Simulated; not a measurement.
# CdRb2Se2O6, a composed functional: a self-consistent calculation at fixed positions

Program: an electronic-structure code (development build), plane waves with its own PAW datasets. The cell matches entry 1560328 of the Crystallography Open Database, at 1.012 times its volume per atom.

## Input

Lengths are in Å, energies in eV and positions fractional. Keys for the starting density, mixing and convergence are left out.

```yaml
crystal:
  lattice:
    - [2.88610143, 1.66629282, 6.58114243]
    - [-2.88610143, 1.66629282, 6.58114243]
    - [0.0, -3.33258564, 6.58114243]
  atoms:
    - { symbol: Cd, position: [0.0, 0.0, 0.0] }
    - { symbol: Rb, position: [0.8038, 0.8037, 0.8038] }
    - { symbol: Rb, position: [0.1962, 0.1963, 0.1962] }
    - { symbol: Se, position: [0.62695, 0.62685, 0.62695] }
    - { symbol: Se, position: [0.37305, 0.37315, 0.37305] }
    - { symbol: O, position: [0.74441, 0.28321, 0.74441] }
    - { symbol: O, position: [0.74441, 0.74441, 0.28321] }
    - { symbol: O, position: [0.28321, 0.74441, 0.74441] }
    - { symbol: O, position: [0.25559, 0.71679, 0.25559] }
    - { symbol: O, position: [0.71679, 0.25559, 0.25559] }
    - { symbol: O, position: [0.25559, 0.25559, 0.71679] }
kpoints:
  mp_grid: { grid: [4, 4, 4], shift: [0.0, 0.0, 0.0] }
magnetization:
  spin_polarized: false
scf:
  occupations: { method: tetrahedron }
  lower_state_search: "off"
hamiltonian:
  pseudopotentials: { kind: paw }
  xc:
    exchange: { pbe: { weight: 1.0, kappa: 0.788, mu: 0.1988 } }
    correlation: pbesol
basis:
  ecutwfc: 420
```

## Result

- Free energy: -29101.6208 eV per cell, -2645.6019 eV per atom (its zero depends on the PAW datasets)
- Valence electrons: 106
- k-points at the start of the run: 24
- Spin: not polarised

Electrons near each atom are the smooth valence density's integral over a sphere (radii in Å: Cd 1.40, Rb 1.40, Se 1.40, O 0.95). The spheres may overlap, only waves up to 11 Å⁻¹ are summed, and the values aren't ionic charges.

| Atom | Electrons |
|---|---|
| Cd 1 | 18.63 |
| Rb 2 | 7.46 |
| Rb 3 | 7.46 |
| Se 4 | 16.91 |
| Se 5 | 16.91 |
| O 6 | 5.74 |
| O 7 | 5.74 |
| O 8 | 5.74 |
| O 9 | 5.74 |
| O 10 | 5.74 |
| O 11 | 5.74 |

Long-wave Fourier components of the smooth valence density, as its integral over the cell times exp(-iG·r), in electrons:

| h k l | d, Å | Re | Im |
|---|---|---|---|
| 1 1 1 | 6.581 | 31.3 | 0.00 |
| 1 0 0 | 4.846 | -0.51 | 0.00 |
| 0 0 1 | 4.846 | -0.51 | 0.00 |
| 0 1 0 | 4.846 | -0.53 | 0.00 |
| 1 1 0 | 4.460 | 16.6 | 0.00 |
| 0 1 1 | 4.460 | 16.6 | 0.00 |
| 1 0 1 | 4.460 | 16.6 | 0.00 |
| 2 1 1 | 3.512 | -16.4 | 0.00 |
| 1 1 2 | 3.512 | -16.4 | 0.00 |
| 1 2 1 | 3.512 | -16.4 | 0.00 |
| 2 2 2 | 3.291 | -7.21 | 0.00 |
| 2 2 1 | 3.099 | 41.5 | 0.00 |
| 1 2 2 | 3.099 | 41.5 | 0.00 |
| 2 1 2 | 3.099 | 41.5 | 0.00 |

This state isn't known to be the ground state.
